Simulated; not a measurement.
# ReO6YSr2, r2SCAN: a self-consistent calculation at fixed positions

Program: an electronic-structure code (development build), plane waves with its own PAW datasets. The cell matches entry 1534232 of the Crystallography Open Database, at 1.042 times its volume per atom.

## Input

Lengths are in Å, energies in eV and positions fractional. Keys for the starting density, mixing and convergence are left out.

```yaml
crystal:
  lattice:
    - [0.0, 4.155665, 4.155665]
    - [4.155665, 0.0, 4.155665]
    - [4.155665, 4.155665, 0.0]
  atoms:
    - { symbol: Re, position: [0.0, 0.0, 0.0] }
    - { symbol: O, position: [0.75, 0.25, 0.25] }
    - { symbol: O, position: [0.25, 0.75, 0.25] }
    - { symbol: O, position: [0.25, 0.75, 0.75] }
    - { symbol: O, position: [0.75, 0.25, 0.75] }
    - { symbol: O, position: [0.25, 0.25, 0.75] }
    - { symbol: O, position: [0.75, 0.75, 0.25] }
    - { symbol: "Y", position: [0.5, 0.5, 0.5] }
    - { symbol: Sr, position: [0.25, 0.25, 0.25] }
    - { symbol: Sr, position: [0.75, 0.75, 0.75] }
kpoints:
  mp_grid: { grid: [4, 4, 4], shift: [0.0, 0.0, 0.0] }
magnetization:
  spin_polarized: false
scf:
  occupations: { method: fermi_dirac }
  lower_state_search: "off"
hamiltonian:
  pseudopotentials: { kind: paw }
  xc: r2scan
basis:
  ecutwfc: 500
```

## Result

- Free energy: -25273.1332 eV per cell, -2527.3133 eV per atom (its zero depends on the PAW datasets)
- Energy extrapolated to zero smearing: -25273.0368 eV per cell
- Valence electrons: 82
- k-points at the start of the run: 8
- Spin: not polarised

Electrons near each atom are the smooth valence density's integral over a sphere (radii in Å: Re 1.40, O 0.95, Y 1.40, Sr 1.40). The spheres may overlap, only waves up to 11 Å⁻¹ are summed, and the values aren't ionic charges.

| Atom | Electrons |
|---|---|
| Re 1 | 13.63 |
| O 2 | 5.72 |
| O 3 | 5.72 |
| O 4 | 5.72 |
| O 5 | 5.72 |
| O 6 | 5.72 |
| O 7 | 5.72 |
| Y 8 | 9.76 |
| Sr 9 | 7.93 |
| Sr 10 | 7.93 |

Long-wave Fourier components of the smooth valence density, as its integral over the cell times exp(-iG·r), in electrons:

| h k l | d, Å | Re | Im |
|---|---|---|---|
| 0 0 1 | 4.798 | 3.44 | 0.00 |
| 0 1 0 | 4.798 | 3.44 | 0.00 |
| 1 0 0 | 4.798 | 3.44 | 0.00 |
| 1 1 1 | 4.798 | 3.44 | 0.00 |
| 0 1 1 | 4.156 | 15.7 | 0.00 |
| 1 0 1 | 4.156 | 15.7 | 0.00 |
| 1 1 0 | 4.156 | 15.7 | 0.00 |
| 0 1 -1 | 2.938 | 13.1 | 0.00 |
| 1 0 -1 | 2.938 | 13.1 | 0.00 |
| 1 1 2 | 2.938 | 13.1 | 0.00 |
| 1 2 1 | 2.938 | 13.1 | 0.00 |
| 1 -1 0 | 2.938 | 13.1 | 0.00 |
| 2 1 1 | 2.938 | 13.1 | 0.00 |
| 0 1 2 | 2.506 | 2.25 | 0.00 |

This state isn't known to be the ground state.
